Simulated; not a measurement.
# Sc2In2N2C2, a composed functional +U: a self-consistent calculation at fixed positions

Program: an electronic-structure code (development build), plane waves with its own PAW datasets. The cell is a known structure type with other elements put in, at an estimated volume. It was generated, and needn't be a real material.

## Input

Lengths are in Å, energies in eV and positions fractional. Keys for the starting density, mixing and convergence are left out.

```yaml
crystal:
  lattice:
    - [1.758989, 3.046652, 0.0]
    - [-1.758989, 3.046652, 0.0]
    - [0.0, -2.031101, 10.833407]
  atoms:
    - { symbol: Sc, position: [0.0, 0.0, 0.0] }
    - { symbol: Sc, position: [0.5, 0.5, 0.5] }
    - { symbol: In, position: [0.73919, 0.73919, 0.21757] }
    - { symbol: In, position: [0.26081, 0.26081, 0.78243] }
    - { symbol: "N", position: [0.19972, 0.19972, 0.59916] }
    - { symbol: "N", position: [0.80028, 0.80028, 0.40084] }
    - { symbol: C, position: [0.61816, 0.61816, 0.85448] }
    - { symbol: C, position: [0.38184, 0.38184, 0.14552] }
kpoints:
  mp_grid: { grid: [6, 6, 2], shift: [0.0, 0.0, 0.5] }
magnetization:
  spin_polarized: false
scf:
  occupations: { method: methfessel_paxton, width: 0.0259 }
  lower_state_search: "off"
hamiltonian:
  pseudopotentials: { kind: paw }
  xc:
    exchange: { pbe: { weight: 1.0, kappa: 0.587, mu: 0.1248 } }
    correlation: { pbe: { weight: 1.0, beta: 0.0458 } }
  hubbard:
    projectors: all-electron-ortho-atomic
    sites: [{ species: In, l: d, u_eff: 4.72 }]
basis:
  ecutwfc: 420
```

## Result

- Free energy: -16518.6130 eV per cell, -2064.8266 eV per atom (its zero depends on the PAW datasets)
- Energy extrapolated to zero smearing: -16518.6129 eV per cell
- Valence electrons: 66
- k-points at the start of the run: 21
- Spin: not polarised

Electrons near each atom are the smooth valence density's integral over a sphere (radii in Å: Sc 1.40, In 1.40, N 1.02, C 1.06). The spheres may overlap, only waves up to 11 Å⁻¹ are summed, and the values aren't ionic charges.

| Atom | Electrons |
|---|---|
| Sc 1 | 9.52 |
| Sc 2 | 9.63 |
| In 3 | 12.04 |
| In 4 | 12.04 |
| N 5 | 4.74 |
| N 6 | 4.74 |
| C 7 | 3.69 |
| C 8 | 3.69 |

Eigenvalues of the Hubbard occupation matrices (for one spin):

- In 3 4d: 0.99 0.99 0.99 1.00 1.00
- In 4 4d: 0.99 0.99 0.99 1.00 1.00

Long-wave Fourier components of the smooth valence density, as its integral over the cell times exp(-iG·r), in electrons:

| h k l | d, Å | Re | Im |
|---|---|---|---|
| 0 0 1 | 10.833 | 1.73 | 0.00 |
| 0 0 2 | 5.417 | -0.55 | 0.00 |
| 0 0 3 | 3.611 | -12.9 | 0.00 |
| 0 1 0 | 3.033 | -2.47 | 0.00 |
| 1 1 -1 | 3.033 | -2.47 | 0.00 |
| 1 0 0 | 3.033 | -2.47 | 0.00 |
| 0 1 -1 | 2.994 | -7.57 | 0.00 |
| 1 1 0 | 2.994 | -7.58 | 0.00 |
| 1 0 -1 | 2.994 | -7.57 | 0.00 |
| 1 1 -2 | 2.853 | 23.4 | 0.00 |
| 0 1 1 | 2.853 | 23.4 | 0.00 |
| 1 0 1 | 2.853 | 23.4 | 0.00 |
| 0 1 -2 | 2.759 | 5.31 | 0.00 |
| 1 0 -2 | 2.759 | 5.31 | 0.00 |

This state isn't known to be the ground state.
